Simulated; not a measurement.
# Te4Rb4O4, r2SCAN: a self-consistent calculation at fixed positions

Program: an electronic-structure code (development build), plane waves with its own PAW datasets. The cell is a known structure type with other elements put in, at an estimated volume. It was generated, and needn't be a real material.

## Input

Lengths are in Å, energies in eV and positions fractional. Keys for the starting density, mixing and convergence are left out.

```yaml
crystal:
  lattice:
    - [0.0, 0.0, 6.461763]
    - [5.303827, -5.303827, 3.230882]
    - [5.303827, 5.303827, -3.230882]
  atoms:
    - { symbol: Te, position: [0.1354, 0.0, 0.2708] }
    - { symbol: Te, position: [0.1354, 0.7292, 0.0] }
    - { symbol: Te, position: [0.8646, 0.0, 0.7292] }
    - { symbol: Te, position: [0.8646, 0.2708, 0.0] }
    - { symbol: Rb, position: [0.1923, 0.3077, 0.6923] }
    - { symbol: Rb, position: [0.5, 0.3077, 0.3077] }
    - { symbol: Rb, position: [0.8077, 0.6923, 0.3077] }
    - { symbol: Rb, position: [0.5, 0.6923, 0.6923] }
    - { symbol: O, position: [0.0, 0.2697, 0.2697] }
    - { symbol: O, position: [0.2697, 0.7303, 0.2697] }
    - { symbol: O, position: [0.0, 0.7303, 0.7303] }
    - { symbol: O, position: [0.7303, 0.2697, 0.7303] }
kpoints:
  mp_grid: { grid: [3, 3, 3], shift: [0.0, 0.5, 0.5] }
magnetization:
  spin_polarized: false
scf:
  occupations: { method: fermi_dirac, width: 0.0123 }
  lower_state_search: "off"
hamiltonian:
  pseudopotentials: { kind: paw }
  xc: r2scan
basis:
  ecutwfc: 500
```

## Result

- Free energy: -43363.0112 eV per cell, -3613.5843 eV per atom (its zero depends on the PAW datasets)
- Energy extrapolated to zero smearing: -43363.0053 eV per cell
- Valence electrons: 124
- k-points at the start of the run: 6
- Spin: not polarised

Electrons near each atom are the smooth valence density's integral over a sphere (radii in Å: Te 1.40, Rb 1.40, O 0.95). The spheres may overlap, only waves up to 11 Å⁻¹ are summed, and the values aren't ionic charges.

| Atom | Electrons |
|---|---|
| Te 1 | 14.33 |
| Te 2 | 14.33 |
| Te 3 | 14.33 |
| Te 4 | 14.33 |
| Rb 5 | 7.44 |
| Rb 6 | 7.44 |
| Rb 7 | 7.44 |
| Rb 8 | 7.44 |
| O 9 | 5.75 |
| O 10 | 5.75 |
| O 11 | 5.75 |
| O 12 | 5.75 |

Long-wave Fourier components of the smooth valence density, as its integral over the cell times exp(-iG·r), in electrons:

| h k l | d, Å | Re | Im |
|---|---|---|---|
| 0 0 1 | 7.501 | 11.5 | 0.00 |
| 0 1 0 | 7.501 | 11.5 | 0.00 |
| 1 0 -1 | 5.519 | 36.2 | 0.00 |
| 1 1 -1 | 5.519 | 36.2 | 0.00 |
| 1 0 0 | 5.519 | 36.2 | 0.00 |
| 1 1 0 | 5.519 | 36.2 | 0.00 |
| 0 1 1 | 5.304 | -3.34 | 0.00 |
| 0 1 -1 | 5.304 | -3.34 | 0.00 |
| 1 0 1 | 3.824 | -3.15 | 0.00 |
| 1 0 -2 | 3.824 | -3.15 | 0.00 |
| 1 1 1 | 3.824 | -3.15 | 0.00 |
| 1 1 -2 | 3.824 | -3.15 | 0.00 |
| 1 2 0 | 3.824 | -3.15 | 0.00 |
| 1 2 -1 | 3.824 | -3.15 | 0.00 |

This state isn't known to be the ground state.
